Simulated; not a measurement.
# GeCdLi2, a composed functional: a self-consistent calculation at fixed positions

Program: an electronic-structure code (development build), plane waves with its own PAW datasets. The cell is a known structure type with other elements put in, at an estimated volume, with no exact symmetry. It was generated, and needn't be a real material.

## Input

Lengths are in Å, energies in eV and positions fractional. Keys for the starting density, mixing and convergence are left out.

```yaml
crystal:
  lattice:
    - [-0.13002152, 3.22220178, 3.36688122]
    - [3.22078029, -0.0308692, 3.26772789]
    - [3.21465336, 3.11692253, -0.02474227]
  atoms:
    - { symbol: Ge, position: [0.510149, 0.47857, 0.490761] }
    - { symbol: Cd, position: [0.009616, 0.009808, 0.99585] }
    - { symbol: Li, position: [0.238422, 0.250859, 0.264193] }
    - { symbol: Li, position: [0.759489, 0.718058, 0.756702] }
kpoints:
  mp_grid: { grid: [5, 5, 5], shift: [0.0, 0.0, 0.5] }
magnetization:
  spin_polarized: false
scf:
  occupations: { method: fermi_dirac }
  lower_state_search: "off"
hamiltonian:
  pseudopotentials: { kind: paw }
  xc: { exchange: { slater: 0.53, b88: 0.47 }, correlation: lda }
basis:
  ecutwfc: 420
```

## Result

- Free energy: -12900.9363 eV per cell, -3225.2341 eV per atom (its zero depends on the PAW datasets)
- Energy extrapolated to zero smearing: -12900.9104 eV per cell
- Valence electrons: 40
- k-points at the start of the run: 63
- Spin: not polarised

Electrons near each atom are the smooth valence density's integral over a sphere (radii in Å: Ge 1.40, Cd 1.40, Li 1.40). The spheres may overlap, only waves up to 11 Å⁻¹ are summed, and the values aren't ionic charges.

| Atom | Electrons |
|---|---|
| Ge 1 | 12.77 |
| Cd 2 | 18.76 |
| Li 3 | 2.75 |
| Li 4 | 2.76 |

Long-wave Fourier components of the smooth valence density, as its integral over the cell times exp(-iG·r), in electrons:

| h k l | d, Å | Re | Im |
|---|---|---|---|
| 1 0 0 | 3.898 | 4.78 | -0.23 |
| 0 1 0 | 3.747 | 4.04 | -2.46 |
| 0 0 1 | 3.731 | 4.34 | -0.22 |
| 1 1 1 | 3.697 | 4.67 | -2.84 |
| 1 1 0 | 3.327 | 20.6 | -1.45 |
| 0 1 1 | 3.279 | 20.4 | 1.32 |
| 1 0 1 | 3.182 | 20.2 | -0.31 |
| 1 0 -1 | 2.380 | 22.5 | -1.73 |
| 1 -1 0 | 2.333 | 22.1 | -1.88 |
| 2 1 1 | 2.325 | 22.1 | -1.03 |
| 1 2 1 | 2.294 | 21.5 | 0.83 |
| 0 1 -1 | 2.275 | 21.7 | 0.19 |
| 1 1 2 | 2.238 | 21.3 | 0.65 |
| 2 1 0 | 2.037 | 1.84 | -1.77 |

This state isn't known to be the ground state.
